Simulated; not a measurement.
# Rb2Cl6V2, a composed functional +U: a self-consistent calculation at fixed positions

Program: an electronic-structure code (development build), plane waves with its own PAW datasets. The cell is strained, with displaced atoms. It was generated, and needn't be a real material.

## Input

Lengths are in Å, energies in eV and positions fractional. Keys for the starting density, mixing and convergence are left out.

```yaml
crystal:
  lattice:
    - [6.72667, -0.125767, 0.100422]
    - [-3.472252, 5.981788, -0.079747]
    - [0.08524, -0.028949, 5.971858]
  atoms:
    - { symbol: Rb, position: [0.331269, 0.684539, 0.728977] }
    - { symbol: Rb, position: [0.646257, 0.303522, 0.271181] }
    - { symbol: Cl, position: [0.175533, 0.337032, 0.221582] }
    - { symbol: Cl, position: [0.860889, 0.205454, 0.751319] }
    - { symbol: Cl, position: [0.617923, 0.798536, 0.276297] }
    - { symbol: Cl, position: [0.837699, 0.658573, 0.754458] }
    - { symbol: Cl, position: [0.189193, 0.819659, 0.242555] }
    - { symbol: Cl, position: [0.340122, 0.154914, 0.743] }
    - { symbol: V, position: [0.996926, 0.000265, 0.01559] }
    - { symbol: V, position: [0.972057, 0.99117, 0.510033] }
kpoints:
  mp_grid: { grid: [3, 3, 3], shift: [0.0, 0.5, 0.5] }
magnetization:
  spin_polarized: false
scf:
  occupations: { method: fermi_dirac, width: 0.0484 }
  lower_state_search: "off"
hamiltonian:
  pseudopotentials: { kind: paw }
  xc: { exchange: r2scan, correlation: pbe }
  hubbard:
    projectors: all-electron-ortho-atomic
    sites: [{ species: V, l: d, u_eff: 5.89 }]
basis:
  ecutwfc: 500
```

## Result

- Free energy: -18898.7916 eV per cell, -1889.8792 eV per atom (its zero depends on the PAW datasets)
- Energy extrapolated to zero smearing: -18898.7790 eV per cell
- Valence electrons: 86
- k-points at the start of the run: 14
- Spin: not polarised

Electrons near each atom are the smooth valence density's integral over a sphere (radii in Å: Rb 1.40, Cl 1.28, V 1.40). The spheres may overlap, only waves up to 11 Å⁻¹ are summed, and the values aren't ionic charges.

| Atom | Electrons |
|---|---|
| Rb 1 | 7.48 |
| Rb 2 | 7.47 |
| Cl 3 | 6.33 |
| Cl 4 | 6.33 |
| Cl 5 | 6.31 |
| Cl 6 | 6.32 |
| Cl 7 | 6.29 |
| Cl 8 | 6.32 |
| V 9 | 11.81 |
| V 10 | 11.82 |

Eigenvalues of the Hubbard occupation matrices (for one spin):

- V 9 3d: 0.04 0.08 0.13 0.52 0.99
- V 10 3d: 0.03 0.09 0.11 0.57 0.99

Long-wave Fourier components of the smooth valence density, as its integral over the cell times exp(-iG·r), in electrons:

| h k l | d, Å | Re | Im |
|---|---|---|---|
| 0 0 1 | 5.970 | -1.62 | -0.22 |
| 1 -1 0 | 5.939 | 17.4 | 1.45 |
| 0 1 0 | 5.916 | 20.3 | 0.77 |
| 1 0 0 | 5.754 | 18.6 | -0.62 |
| 1 -1 1 | 4.275 | 1.31 | -1.62 |
| 0 1 -1 | 4.221 | 0.69 | -1.28 |
| 1 0 1 | 4.186 | 2.21 | 0.23 |
| 0 1 1 | 4.183 | -1.27 | -1.97 |
| 1 -1 -1 | 4.148 | 0.34 | -0.43 |
| 1 0 -1 | 4.101 | 2.26 | -5.63 |
| 1 -2 0 | 3.458 | 19.3 | 0.03 |
| 2 -1 0 | 3.361 | 19.1 | 4.17 |
| 1 1 0 | 3.348 | 18.7 | -0.64 |
| 1 -2 1 | 3.022 | -2.79 | -0.48 |

This state isn't known to be the ground state.
